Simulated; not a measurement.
# H2Y2Rb, BLYP: a self-consistent calculation at fixed positions

Program: an electronic-structure code (development build), plane waves with its own PAW datasets. The cell is a known structure type with other elements put in, at an estimated volume. It was generated, and needn't be a real material.

## Input

Lengths are in Å, energies in eV and positions fractional. Keys for the starting density, mixing and convergence are left out.

```yaml
crystal:
  lattice:
    - [2.097823, 3.633533, 0.0]
    - [-2.097823, 3.633533, 0.0]
    - [0.0, 0.0, 6.883287]
  atoms:
    - { symbol: H, position: [0.3333, 0.3334, 0.607] }
    - { symbol: H, position: [0.6667, 0.6666, 0.393] }
    - { symbol: "Y", position: [0.3333, 0.3334, 0.2265] }
    - { symbol: "Y", position: [0.6667, 0.6666, 0.7735] }
    - { symbol: Rb, position: [0.0, 0.0, 0.0] }
kpoints:
  mp_grid: { grid: [5, 5, 3], shift: [0.0, 0.0, 0.5] }
magnetization:
  spin_polarized: false
scf:
  occupations: { method: fermi_dirac, width: 0.0733 }
  lower_state_search: "off"
hamiltonian:
  pseudopotentials: { kind: paw }
  xc: blyp
basis:
  ecutwfc: 420
```

## Result

- Free energy: -11028.8278 eV per cell, -2205.7656 eV per atom (its zero depends on the PAW datasets)
- Energy extrapolated to zero smearing: -11028.7911 eV per cell
- Valence electrons: 33
- k-points at the start of the run: 24
- Spin: not polarised

Electrons near each atom are the smooth valence density's integral over a sphere (radii in Å: H 0.66, Y 1.40, Rb 1.40). The spheres may overlap, only waves up to 11 Å⁻¹ are summed, and the values aren't ionic charges.

| Atom | Electrons |
|---|---|
| H 1 | 0.59 |
| H 2 | 0.59 |
| Y 3 | 8.92 |
| Y 4 | 8.92 |
| Rb 5 | 7.85 |

Long-wave Fourier components of the smooth valence density, as its integral over the cell times exp(-iG·r), in electrons:

| h k l | d, Å | Re | Im |
|---|---|---|---|
| 0 0 1 | 6.883 | 8.76 | 0.00 |
| 0 1 0 | 3.634 | -2.26 | 0.00 |
| 1 0 0 | 3.634 | -2.25 | 0.00 |
| 1 1 0 | 3.634 | -2.25 | 0.00 |
| 0 0 2 | 3.442 | -6.10 | 0.00 |
| 0 1 1 | 3.213 | -4.65 | 0.00 |
| 0 1 -1 | 3.213 | 12.8 | 0.00 |
| 1 0 1 | 3.213 | -4.65 | 0.00 |
| 1 0 -1 | 3.213 | 12.8 | 0.00 |
| 1 1 1 | 3.213 | 12.8 | 0.00 |
| 1 1 -1 | 3.213 | -4.65 | 0.00 |
| 0 1 2 | 2.499 | 3.81 | 0.00 |
| 0 1 -2 | 2.499 | 10.0 | 0.00 |
| 1 0 2 | 2.499 | 3.81 | 0.00 |

This state isn't known to be the ground state.
